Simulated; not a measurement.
# Cs2I2Cu2Cl2, PBE with spin-orbit coupling: a self-consistent calculation at fixed positions

Program: an electronic-structure code (development build), plane waves with its own PAW datasets. The cell is a known structure type with other elements put in, at an estimated volume. It was generated, and needn't be a real material.

## Input

Lengths are in Å, energies in eV and positions fractional. Keys for the starting density, mixing and convergence are left out.

```yaml
crystal:
  lattice:
    - [4.69580594, 0.0, 0.0]
    - [2.34790247, -7.61129252, 0.0]
    - [0.0, 0.0, -7.42434831]
  atoms:
    - { symbol: Cs, position: [0.39647, 0.20706, 0.25] }
    - { symbol: Cs, position: [0.60353, 0.79294, 0.75] }
    - { symbol: I, position: [0.29755, 0.4049, 0.75] }
    - { symbol: I, position: [0.70245, 0.5951, 0.25] }
    - { symbol: Cu, position: [0.88317, 0.23366, 0.75], spin: 1, spin_axis: [0.0, 0.0, -1.0] }
    - { symbol: Cu, position: [0.11683, 0.76634, 0.25], spin: 1, spin_axis: [0.0, 0.0, -1.0] }
    - { symbol: Cl, position: [0.0, 0.0, 0.5] }
    - { symbol: Cl, position: [0.0, 0.0, 0.0] }
kpoints:
  mp_grid: { grid: [4, 3, 3], shift: [0.0, 0.0, 0.5] }
magnetization:
  noncollinear: true
  spin_orbit: true
scf:
  occupations: { method: gaussian, width: 0.0256 }
hamiltonian:
  pseudopotentials: { kind: paw_fr }
  xc: pbe
basis:
  ecutwfc: 420
```

## Result

- Free energy: -41800.0495 eV per cell, -5225.0062 eV per atom (its zero depends on the PAW datasets)
- Energy extrapolated to zero smearing: -41800.0495 eV per cell
- Valence electrons: 104
- k-points at the start of the run: 14
- Spin: spinor wavefunctions, with every site's spin moment under 0.01 μB

Electrons near each atom are the smooth valence density's integral over a sphere (radii in Å: Cs 1.40, I 1.40, Cu 1.40, Cl 1.28). The spheres may overlap, only waves up to 11 Å⁻¹ are summed, and the values aren't ionic charges.

| Atom | Electrons |
|---|---|
| Cs 1 | 6.70 |
| Cs 2 | 6.70 |
| I 3 | 15.13 |
| I 4 | 15.13 |
| Cu 5 | 18.20 |
| Cu 6 | 18.20 |
| Cl 7 | 6.23 |
| Cl 8 | 6.23 |

Long-wave Fourier components of the smooth valence density, as its integral over the cell times exp(-iG·r), in electrons:

| h k l | d, Å | Re | Im |
|---|---|---|---|
| 0 1 0 | 7.611 | -5.31 | 0.00 |
| 0 1 1 | 5.315 | 38.5 | 0.00 |
| 0 1 -1 | 5.315 | -38.5 | 0.00 |
| 1 0 0 | 4.487 | 19.0 | 0.00 |
| 1 1 0 | 4.487 | 19.0 | 0.00 |
| 1 0 1 | 3.840 | -3.56 | 0.00 |
| 1 0 -1 | 3.840 | 3.56 | 0.00 |
| 1 1 1 | 3.840 | 3.56 | 0.00 |
| 1 1 -1 | 3.840 | -3.56 | 0.00 |
| 0 2 0 | 3.806 | -20.6 | 0.00 |
| 0 0 2 | 3.712 | -54.7 | 0.00 |
| 1 -1 0 | 3.446 | 10.7 | 0.00 |
| 1 2 0 | 3.446 | 10.7 | 0.00 |
| 0 2 1 | 3.387 | -18.4 | 0.00 |

This state isn't known to be the ground state.
